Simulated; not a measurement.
# Cu2As2Bi2, PBE: a self-consistent calculation at fixed positions

Program: an electronic-structure code (development build), plane waves with its own PAW datasets. The cell is a known structure type with other elements put in, then strained and with its atoms displaced. It was generated, and needn't be a real material.

## Input

Lengths are in Å, energies in eV and positions fractional. Keys for the starting density, mixing and convergence are left out.

```yaml
crystal:
  lattice:
    - [4.39523, 0.008365, 0.072037]
    - [0.008365, 4.338197, 0.005955]
    - [0.113448, 0.009378, 6.785586]
  atoms:
    - { symbol: Cu, position: [0.999554, 0.022479, 0.981228] }
    - { symbol: Cu, position: [0.498409, 0.490193, 0.005951] }
    - { symbol: As, position: [0.52157, 0.013268, 0.667252] }
    - { symbol: As, position: [0.973289, 0.506777, 0.340241] }
    - { symbol: Bi, position: [0.517551, 0.982567, 0.261181] }
    - { symbol: Bi, position: [0.979041, 0.510516, 0.720472] }
kpoints:
  mp_grid: { grid: [4, 4, 3], shift: [0.0, 0.0, 0.5] }
magnetization:
  spin_polarized: false
scf:
  occupations: { method: fermi_dirac }
  lower_state_search: "off"
hamiltonian:
  pseudopotentials: { kind: paw }
  xc: pbe
basis:
  ecutwfc: 420
```

## Result

- Free energy: -47753.1484 eV per cell, -7958.8581 eV per atom (its zero depends on the PAW datasets)
- Energy extrapolated to zero smearing: -47753.1051 eV per cell
- Valence electrons: 98
- k-points at the start of the run: 26
- Spin: not polarised

Electrons near each atom are the smooth valence density's integral over a sphere (radii in Å: Cu 1.40, As 1.40, Bi 1.40). The spheres may overlap, only waves up to 11 Å⁻¹ are summed, and the values aren't ionic charges.

| Atom | Electrons |
|---|---|
| Cu 1 | 18.30 |
| Cu 2 | 18.30 |
| As 3 | 13.89 |
| As 4 | 13.96 |
| Bi 5 | 12.84 |
| Bi 6 | 12.88 |

Long-wave Fourier components of the smooth valence density, as its integral over the cell times exp(-iG·r), in electrons:

| h k l | d, Å | Re | Im |
|---|---|---|---|
| 0 0 1 | 6.783 | 18.2 | 1.57 |
| 1 0 0 | 4.393 | -0.09 | 6.15 |
| 0 1 0 | 4.338 | -0.20 | -1.98 |
| 1 0 1 | 3.744 | -1.54 | -0.04 |
| 0 1 1 | 3.659 | 3.18 | -0.16 |
| 0 1 -1 | 3.650 | -0.54 | -6.14 |
| 1 0 -1 | 3.633 | -1.65 | -4.12 |
| 0 0 2 | 3.391 | 3.02 | 0.94 |
| 1 1 0 | 3.093 | -7.05 | -0.57 |
| 1 -1 0 | 3.081 | -6.73 | -0.07 |
| 1 1 1 | 2.841 | 37.7 | -0.10 |
| 1 -1 1 | 2.828 | 40.3 | 3.07 |
| 1 1 -1 | 2.788 | 41.4 | -2.36 |
| 1 -1 -1 | 2.783 | 38.7 | 1.48 |

This state isn't known to be the ground state.
